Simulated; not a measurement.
# Nb2Nd2O8, PBE: a self-consistent calculation at fixed positions

Program: an electronic-structure code (development build), plane waves with its own PAW datasets. The cell is strained, with displaced atoms. It was generated, and needn't be a real material.

## Input

Lengths are in Å, energies in eV and positions fractional. Keys for the starting density, mixing and convergence are left out.

```yaml
crystal:
  lattice:
    - [0.40462, 5.084136, 0.005801]
    - [5.434502, -0.000353, -0.145336]
    - [2.664809, -2.560527, -5.956679]
  atoms:
    - { symbol: Nb, position: [0.849367, 0.397956, 0.722902] }
    - { symbol: Nb, position: [0.097517, 0.636575, 0.302952] }
    - { symbol: Nd, position: [0.385975, 0.875906, 0.747393] }
    - { symbol: Nd, position: [0.608442, 0.151241, 0.221317] }
    - { symbol: O, position: [0.217439, 0.107698, 0.93519] }
    - { symbol: O, position: [0.702164, 0.428477, 0.926934] }
    - { symbol: O, position: [0.7693, 0.883932, 0.073923] }
    - { symbol: O, position: [0.26108, 0.540454, 0.073871] }
    - { symbol: O, position: [0.989566, 0.714474, 0.575201] }
    - { symbol: O, position: [0.554326, 0.238151, 0.576164] }
    - { symbol: O, position: [0.026056, 0.261617, 0.455305] }
    - { symbol: O, position: [0.432879, 0.748724, 0.440216] }
kpoints:
  mp_grid: { grid: [4, 4, 3], shift: [0.0, 0.0, 0.0] }
magnetization:
  spin_polarized: false
scf:
  occupations: { method: fermi_dirac }
  lower_state_search: "off"
hamiltonian:
  pseudopotentials: { kind: paw }
  xc: pbe
total_charge: -1
basis:
  ecutwfc: 420
```

## Result

- Free energy: -28305.4467 eV per cell, -2358.7872 eV per atom (its zero depends on the PAW datasets)
- Energy extrapolated to zero smearing: -28304.8347 eV per cell
- Valence electrons: 103
- k-points at the start of the run: 26
- Spin: not polarised

Electrons near each atom are the smooth valence density's integral over a sphere (radii in Å: Nb 1.40, Nd 1.40, O 0.95). The spheres may overlap, only waves up to 11 Å⁻¹ are summed, and the values aren't ionic charges.

| Atom | Electrons |
|---|---|
| Nb 1 | 11.93 |
| Nb 2 | 11.93 |
| Nd 3 | 11.66 |
| Nd 4 | 11.69 |
| O 5 | 5.69 |
| O 6 | 5.80 |
| O 7 | 5.81 |
| O 8 | 5.63 |
| O 9 | 5.74 |
| O 10 | 5.72 |
| O 11 | 5.71 |
| O 12 | 5.74 |

Long-wave Fourier components of the smooth valence density, as its integral over the cell times exp(-iG·r), in electrons:

| h k l | d, Å | Re | Im |
|---|---|---|---|
| 0 0 1 | 5.875 | -3.72 | 1.79 |
| 0 1 1 | 5.017 | 6.57 | -3.96 |
| 0 1 0 | 4.820 | -4.20 | -0.52 |
| 1 0 -1 | 4.677 | -3.26 | 4.04 |
| 1 0 0 | 4.655 | -1.34 | 0.75 |
| 1 1 0 | 3.862 | -0.08 | 0.98 |
| 1 -1 -1 | 3.567 | -0.64 | 1.38 |
| 1 1 1 | 3.276 | 27.9 | 1.63 |
| 0 1 2 | 3.255 | -1.63 | -3.17 |
| 1 1 -1 | 3.180 | -28.1 | 0.62 |
| 1 0 -2 | 3.112 | -5.78 | -6.17 |
| 1 -1 -2 | 3.103 | 26.5 | 4.51 |
| 0 1 -1 | 3.097 | -0.57 | -2.15 |
| 1 0 1 | 3.093 | -6.62 | 0.45 |

This state isn't known to be the ground state.
